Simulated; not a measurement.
# CeP2Ga6H2, r2SCAN: a self-consistent calculation at fixed positions

Program: an electronic-structure code (development build), plane waves with its own PAW datasets. The cell is a slab in vacuum. It was generated, and needn't be a real material.

## Input

Lengths are in Å, energies in eV and positions fractional. Keys for the starting density, mixing and convergence are left out.

```yaml
crystal:
  lattice:
    - [6.372462, 0.0, 0.0]
    - [3.186102, 5.521158, 0.0]
    - [0.0, 0.0, 17.763016]
  atoms:
    - { symbol: Ce, position: [0.99576, 0.009213, 0.317386] }
    - { symbol: P, position: [0.65939, 0.65889, 0.208784] }
    - { symbol: P, position: [0.349776, 0.3377, 0.063435] }
    - { symbol: Ga, position: [0.815734, 0.80849, 0.236882] }
    - { symbol: Ga, position: [0.381906, 0.800193, 0.237145] }
    - { symbol: Ga, position: [0.81109, 0.383621, 0.232755] }
    - { symbol: Ga, position: [0.613926, 0.206678, 0.037798] }
    - { symbol: Ga, position: [0.183894, 0.177444, 0.038864] }
    - { symbol: Ga, position: [0.194548, 0.621856, 0.042259] }
    - { symbol: H, position: [0.677545, 0.649244, 0.113268] }
    - { symbol: H, position: [0.334406, 0.315934, 0.157711] }
kpoints:
  mp_grid: { grid: [3, 3, 1], shift: [0.0, 0.0, 0.0] }
magnetization:
  spin_polarized: false
scf:
  occupations: { method: fermi_dirac, width: 0.1383 }
  lower_state_search: standard
hamiltonian:
  pseudopotentials: { kind: paw }
  xc: r2scan
basis:
  ecutwfc: 500
```

## Result

- Free energy: -30834.9641 eV per cell, -2803.1786 eV per atom (its zero depends on the PAW datasets)
- Energy extrapolated to zero smearing: -30834.6539 eV per cell
- Valence electrons: 102
- k-points at the start of the run: 5
- Spin: not polarised

Electrons near each atom are the smooth valence density's integral over a sphere (radii in Å: Ce 1.40, P 1.39, Ga 1.40, H 0.66). The spheres may overlap, only waves up to 11 Å⁻¹ are summed, and the values aren't ionic charges.

| Atom | Electrons |
|---|---|
| Ce 1 | 9.64 |
| P 2 | 9.81 |
| P 3 | 10.11 |
| Ga 4 | 12.87 |
| Ga 5 | 13.16 |
| Ga 6 | 13.25 |
| Ga 7 | 12.99 |
| Ga 8 | 12.29 |
| Ga 9 | 12.81 |
| H 10 | 0.60 |
| H 11 | 0.60 |

Long-wave Fourier components of the smooth valence density, as its integral over the cell times exp(-iG·r), in electrons:

| h k l | d, Å | Re | Im |
|---|---|---|---|
| 0 0 1 | 17.763 | 43.2 | -66.5 |
| 0 0 2 | 8.882 | -12.2 | -23.7 |
| 0 0 3 | 5.921 | 22.3 | 11.4 |
| 0 1 0 | 5.521 | 2.92 | 0.12 |
| 1 0 0 | 5.519 | 4.06 | 0.20 |
| 1 1 0 | 5.519 | 7.62 | -1.45 |
| 0 1 1 | 5.272 | 5.50 | -17.1 |
| 0 1 -1 | 5.272 | -18.3 | -10.2 |
| 1 0 1 | 5.271 | 5.29 | -18.4 |
| 1 0 -1 | 5.271 | -17.7 | -8.44 |
| 1 1 1 | 5.271 | -15.1 | 6.20 |
| 1 1 -1 | 5.271 | 8.78 | 18.4 |
| 0 1 2 | 4.689 | -8.25 | -18.8 |
| 0 1 -2 | 4.689 | 0.17 | -37.8 |

This state isn't known to be the ground state.
